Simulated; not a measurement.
# Sb2NiCe, PBE: a self-consistent calculation at fixed positions

Program: an electronic-structure code (development build), plane waves with its own PAW datasets. The cell is a crystal's, with a point defect. It was generated, and needn't be a real material.

## Input

Lengths are in Å, energies in eV and positions fractional. Keys for the starting density, mixing and convergence are left out.

```yaml
crystal:
  lattice:
    - [-0.021712, 4.123729, -0.006266]
    - [4.231547, -0.021712, 0.002745]
    - [2.101758, 2.058221, -4.811587]
  atoms:
    - { symbol: Sb, position: [0.392121, 0.353989, 0.248657] }
    - { symbol: Sb, position: [0.628237, 0.617564, 0.760613] }
    - { symbol: Ni, position: [0.270002, 0.76752, 0.49695] }
    - { symbol: Ce, position: [0.975798, 0.98117, 0.023295] }
kpoints:
  mp_grid: { grid: [5, 5, 4], shift: [0.0, 0.5, 0.5] }
magnetization:
  spin_polarized: true
scf:
  occupations: { method: gaussian, width: 0.0806 }
hamiltonian:
  pseudopotentials: { kind: paw }
  xc: pbe
basis:
  ecutwfc: 420
```

## Result

- Free energy: -25385.0010 eV per cell, -6346.2503 eV per atom (its zero depends on the PAW datasets)
- Energy extrapolated to zero smearing: -25384.9947 eV per cell
- Valence electrons: 60
- k-points at the start of the run: 50
- Spin: collinear
- Total spin moment of the cell: about 0.0 μB

Electrons near each atom are the smooth valence density's integral over a sphere (radii in Å: Sb 1.40, Ni 1.38, Ce 1.40). The spheres may overlap, only waves up to 11 Å⁻¹ are summed, and the values aren't ionic charges. The spin moments are the program's own, from other spheres that don't overlap.

| Atom | Electrons | Spin moment, μB |
|---|---|---|
| Sb 1 | 13.65 | 0.00 |
| Sb 2 | 13.62 | 0.00 |
| Ni 3 | 18.14 | 0.00 |
| Ce 4 | 9.44 | 0.03 |

Long-wave Fourier components of the smooth valence density, as the integral over the cell of the density times exp(-iG·r), in electrons:

| h k l | d, Å | Re | Im |
|---|---|---|---|
| 0 0 1 | 4.810 | -7.24 | -1.51 |
| 0 1 0 | 3.875 | -6.21 | 14.5 |
| 0 1 1 | 3.871 | -11.1 | -16.2 |
| 1 0 1 | 3.794 | -6.77 | 16.4 |
| 1 0 0 | 3.786 | -11.1 | -12.9 |
| 1 -1 0 | 2.969 | 8.14 | -2.31 |
| 1 1 1 | 2.938 | 8.50 | 3.41 |
| 0 1 -1 | 2.557 | 12.4 | -10.2 |
| 0 1 2 | 2.554 | 13.6 | 12.2 |
| 1 0 2 | 2.535 | 12.5 | -14.1 |
| 1 -1 1 | 2.530 | 14.9 | -0.17 |
| 1 0 -1 | 2.528 | 14.7 | 12.9 |
| 1 -1 -1 | 2.523 | 17.4 | -0.09 |
| 1 1 2 | 2.509 | 16.4 | -2.56 |

This state isn't known to be the ground state. An open f shell has many self-consistent states, and a run often ends in a higher one.
